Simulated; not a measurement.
# O6Nd2H6, PBE: a self-consistent calculation at fixed positions

Program: an electronic-structure code (development build), plane waves with its own PAW datasets. The cell is a known structure type with other elements put in, then strained and with its atoms displaced. It was generated, and needn't be a real material.

## Input

Lengths are in Å, energies in eV and positions fractional. Keys for the starting density, mixing and convergence are left out.

```yaml
crystal:
  lattice:
    - [6.433961, 0.064963, -0.13277]
    - [-3.160721, 5.237981, 0.011113]
    - [-0.075284, -0.036189, 3.570093]
  atoms:
    - { symbol: O, position: [0.381953, 0.309067, 0.239605] }
    - { symbol: O, position: [0.091205, 0.406273, 0.74618] }
    - { symbol: O, position: [0.681765, 0.075378, 0.233332] }
    - { symbol: O, position: [0.604267, 0.691422, 0.750798] }
    - { symbol: O, position: [0.933328, 0.61531, 0.253511] }
    - { symbol: O, position: [0.306698, 0.923261, 0.75347] }
    - { symbol: Nd, position: [0.340694, 0.665659, 0.254143] }
    - { symbol: Nd, position: [0.665332, 0.327596, 0.74991] }
    - { symbol: H, position: [0.280804, 0.135643, 0.243469] }
    - { symbol: H, position: [0.142139, 0.287571, 0.759675] }
    - { symbol: H, position: [0.864505, 0.133657, 0.253051] }
    - { symbol: H, position: [0.720672, 0.850742, 0.771561] }
    - { symbol: H, position: [0.868031, 0.734204, 0.244045] }
    - { symbol: H, position: [0.139317, 0.864257, 0.746269] }
kpoints:
  mp_grid: { grid: [3, 4, 5], shift: [0.0, 0.0, 0.5] }
magnetization:
  spin_polarized: false
scf:
  occupations: { method: fermi_dirac }
  lower_state_search: "off"
hamiltonian:
  pseudopotentials: { kind: paw }
  xc: pbe
basis:
  ecutwfc: 420
```

## Result

- Free energy: -18168.3569 eV per cell, -1297.7398 eV per atom (its zero depends on the PAW datasets)
- Energy extrapolated to zero smearing: -18167.7685 eV per cell
- Valence electrons: 70
- k-points at the start of the run: 31
- Spin: not polarised

Electrons near each atom are the smooth valence density's integral over a sphere (radii in Å: O 0.95, Nd 1.40, H 0.66). The spheres may overlap, only waves up to 11 Å⁻¹ are summed, and the values aren't ionic charges.

| Atom | Electrons |
|---|---|
| O 1 | 5.93 |
| O 2 | 5.91 |
| O 3 | 5.84 |
| O 4 | 5.98 |
| O 5 | 5.82 |
| O 6 | 5.91 |
| Nd 7 | 11.65 |
| Nd 8 | 11.58 |
| H 9 | 1.19 |
| H 10 | 1.15 |
| H 11 | 0.89 |
| H 12 | 1.34 |
| H 13 | 0.97 |
| H 14 | 1.12 |

Long-wave Fourier components of the smooth valence density, as its integral over the cell times exp(-iG·r), in electrons:

| h k l | d, Å | Re | Im |
|---|---|---|---|
| 1 0 0 | 5.538 | -12.7 | -1.16 |
| 1 -1 0 | 5.440 | -12.0 | 0.59 |
| 0 1 0 | 5.269 | -11.6 | 0.51 |
| 0 0 1 | 3.567 | 0.67 | 0.08 |
| 2 -1 0 | 3.214 | 2.00 | -1.83 |
| 1 1 0 | 3.109 | 1.58 | 1.25 |
| 1 0 -1 | 3.064 | 3.45 | 0.47 |
| 1 -2 0 | 3.057 | 2.77 | -1.33 |
| 1 -1 -1 | 3.017 | -3.99 | 0.44 |
| 0 1 -1 | 2.982 | -3.09 | -0.32 |
| 1 -1 1 | 2.950 | 3.98 | -0.43 |
| 1 0 1 | 2.938 | -4.18 | 0.22 |
| 0 1 1 | 2.927 | 4.24 | -0.76 |
| 2 0 0 | 2.769 | -6.68 | -0.85 |

This state isn't known to be the ground state.
